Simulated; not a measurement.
# Ge8Mo4ISr2N, LDA: a self-consistent calculation at fixed positions

Program: an electronic-structure code (development build), plane waves with its own PAW datasets. The cell is a stack of two films. It was generated, and needn't be a real material.

## Input

Lengths are in Å, energies in eV and positions fractional. Keys for the starting density, mixing and convergence are left out.

```yaml
crystal:
  lattice:
    - [3.654248, -0.018586, 0.065053]
    - [-0.043754, 8.965477, 0.071065]
    - [0.173088, 0.080326, 9.84804]
  atoms:
    - { symbol: Ge, position: [0.048214, 0.350373, 0.39604] }
    - { symbol: Ge, position: [0.57789, 0.847758, 0.255497] }
    - { symbol: Ge, position: [0.145766, 0.755406, 0.100107] }
    - { symbol: Ge, position: [0.573594, 0.27222, 0.550697] }
    - { symbol: Mo, position: [0.076216, 0.483614, 0.025312] }
    - { symbol: Mo, position: [0.570083, 0.985301, 0.028438] }
    - { symbol: Mo, position: [0.104349, 0.616646, 0.316362] }
    - { symbol: Mo, position: [0.582647, 0.151233, 0.32729] }
    - { symbol: Ge, position: [0.110111, 0.932799, 0.42021] }
    - { symbol: Ge, position: [0.625383, 0.460502, 0.221707] }
    - { symbol: Ge, position: [0.0492, 0.168233, 0.13034] }
    - { symbol: Ge, position: [0.573804, 0.684234, 0.504987] }
    - { symbol: I, position: [0.207314, 0.070971, 0.78365] }
    - { symbol: Sr, position: [0.695615, 0.758717, 0.744989] }
    - { symbol: Sr, position: [0.737715, 0.376399, 0.81071] }
    - { symbol: "N", position: [0.202968, 0.569967, 0.792125] }
kpoints:
  mp_grid: { grid: [5, 2, 2], shift: [0.5, 0.0, 0.0] }
magnetization:
  spin_polarized: false
scf:
  occupations: { method: fermi_dirac, width: 0.0857 }
  lower_state_search: "off"
hamiltonian:
  pseudopotentials: { kind: paw }
  xc: lda
basis:
  ecutwfc: 420
```

## Result

- Free energy: -67710.8679 eV per cell, -4231.9292 eV per atom (its zero depends on the PAW datasets)
- Energy extrapolated to zero smearing: -67710.7109 eV per cell
- Valence electrons: 210
- k-points at the start of the run: 12
- Spin: not polarised

Electrons near each atom are the smooth valence density's integral over a sphere (radii in Å: Ge 1.40, Mo 1.40, I 1.40, Sr 1.40, N 1.02). The spheres may overlap, only waves up to 11 Å⁻¹ are summed, and the values aren't ionic charges.

| Atom | Electrons |
|---|---|
| Ge 1 | 13.36 |
| Ge 2 | 13.36 |
| Ge 3 | 13.24 |
| Ge 4 | 13.11 |
| Mo 5 | 12.55 |
| Mo 6 | 12.56 |
| Mo 7 | 12.96 |
| Mo 8 | 12.70 |
| Ge 9 | 12.91 |
| Ge 10 | 13.33 |
| Ge 11 | 13.05 |
| Ge 12 | 12.95 |
| I 13 | 15.15 |
| Sr 14 | 8.25 |
| Sr 15 | 8.31 |
| N 16 | 4.60 |

Long-wave Fourier components of the smooth valence density, as its integral over the cell times exp(-iG·r), in electrons:

| h k l | d, Å | Re | Im |
|---|---|---|---|
| 0 0 1 | 9.842 | -4.42 | -44.4 |
| 0 1 0 | 8.964 | 0.68 | -1.10 |
| 0 1 1 | 6.682 | 11.4 | 7.82 |
| 0 1 -1 | 6.574 | -2.11 | -0.37 |
| 0 0 2 | 4.921 | -10.6 | 9.19 |
| 0 2 0 | 4.482 | -3.29 | -0.90 |
| 0 1 2 | 4.344 | 4.03 | -0.53 |
| 0 1 -2 | 4.284 | -5.83 | -0.99 |
| 0 2 1 | 4.104 | 34.2 | -1.75 |
| 0 2 -1 | 4.054 | 17.2 | -6.68 |
| 1 0 0 | 3.652 | 0.02 | -4.93 |
| 1 0 1 | 3.465 | 16.9 | -15.4 |
| 1 -1 0 | 3.395 | -15.7 | -3.68 |
| 1 0 -1 | 3.385 | 14.0 | -4.65 |

This state isn't known to be the ground state.
